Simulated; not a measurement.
# Sr2Ni2O4, LC-ωPBE: a self-consistent calculation at fixed positions

Program: an electronic-structure code (development build), plane waves with its own PAW datasets. The cell is strained, with displaced atoms. It was generated, and needn't be a real material.

## Input

Lengths are in Å, energies in eV and positions fractional. Keys for the starting density, mixing and convergence are left out.

```yaml
crystal:
  lattice:
    - [3.646842, 0.018896, 0.022801]
    - [1.780252, -8.139752, -0.009122]
    - [-0.024927, -0.009821, -3.885732]
  atoms:
    - { symbol: Sr, position: [0.333082, 0.342484, 0.744904] }
    - { symbol: Sr, position: [0.662308, 0.66425, 0.241357] }
    - { symbol: Ni, position: [0.056339, 0.879941, 0.753747] }
    - { symbol: Ni, position: [0.940724, 0.120097, 0.25586] }
    - { symbol: O, position: [0.948064, 0.110209, 0.745865] }
    - { symbol: O, position: [0.051289, 0.886306, 0.244916] }
    - { symbol: O, position: [0.179164, 0.637271, 0.746356] }
    - { symbol: O, position: [0.819627, 0.359213, 0.254131] }
kpoints:
  mp_grid: { grid: [3, 1, 3], shift: [0, 0, 0] }
magnetization:
  spin_polarized: false
scf:
  occupations: { method: fermi_dirac, width: 0.0797 }
hamiltonian:
  pseudopotentials: { kind: paw }
  xc: lc_wpbe
basis:
  ecutwfc: 420
```

## Result

The hybrid ran on the mesh above. Its free energy and density were then corrected to a 5×3×5 mesh, by adding the change that a PBE run showed between the two meshes.

- Free energy: -21047.4263 eV per cell, -2630.9283 eV per atom (its zero depends on the PAW datasets)
- Valence electrons: 80
- k-points at the start of the run: 5
- Spin: not polarised

Electrons near each atom are the smooth valence density's integral over a sphere (radii in Å: Sr 1.40, Ni 1.38, O 0.95). The spheres may overlap, only waves up to 11 Å⁻¹ are summed, and the values aren't ionic charges.

| Atom | Electrons |
|---|---|
| Sr 1 | 8.08 |
| Sr 2 | 8.08 |
| Ni 3 | 18.09 |
| Ni 4 | 18.07 |
| O 5 | 5.73 |
| O 6 | 5.73 |
| O 7 | 5.67 |
| O 8 | 5.67 |

Long-wave Fourier components of the smooth valence density, as its integral over the cell times exp(-iG·r), in electrons:

| h k l | d, Å | Re | Im |
|---|---|---|---|
| 0 1 0 | 8.149 | 17.1 | 0.20 |
| 0 2 0 | 4.074 | -3.74 | 0.22 |
| 0 0 1 | 3.885 | -0.29 | 0.01 |
| 1 0 0 | 3.566 | 34.9 | 0.19 |
| 1 1 0 | 3.551 | 34.9 | 0.47 |
| 0 1 1 | 3.514 | -11.7 | 1.00 |
| 0 1 -1 | 3.501 | 11.7 | 1.42 |
| 1 -1 0 | 3.042 | 17.0 | 0.46 |
| 1 2 0 | 3.013 | 15.7 | -0.28 |
| 0 2 1 | 2.819 | -16.7 | 1.43 |
| 0 2 -1 | 2.805 | 16.6 | 0.00 |
| 0 3 0 | 2.716 | -5.20 | -0.41 |
| 1 0 -1 | 2.645 | -21.0 | -0.28 |
| 1 1 -1 | 2.636 | 20.9 | 0.20 |

This state isn't known to be the ground state.
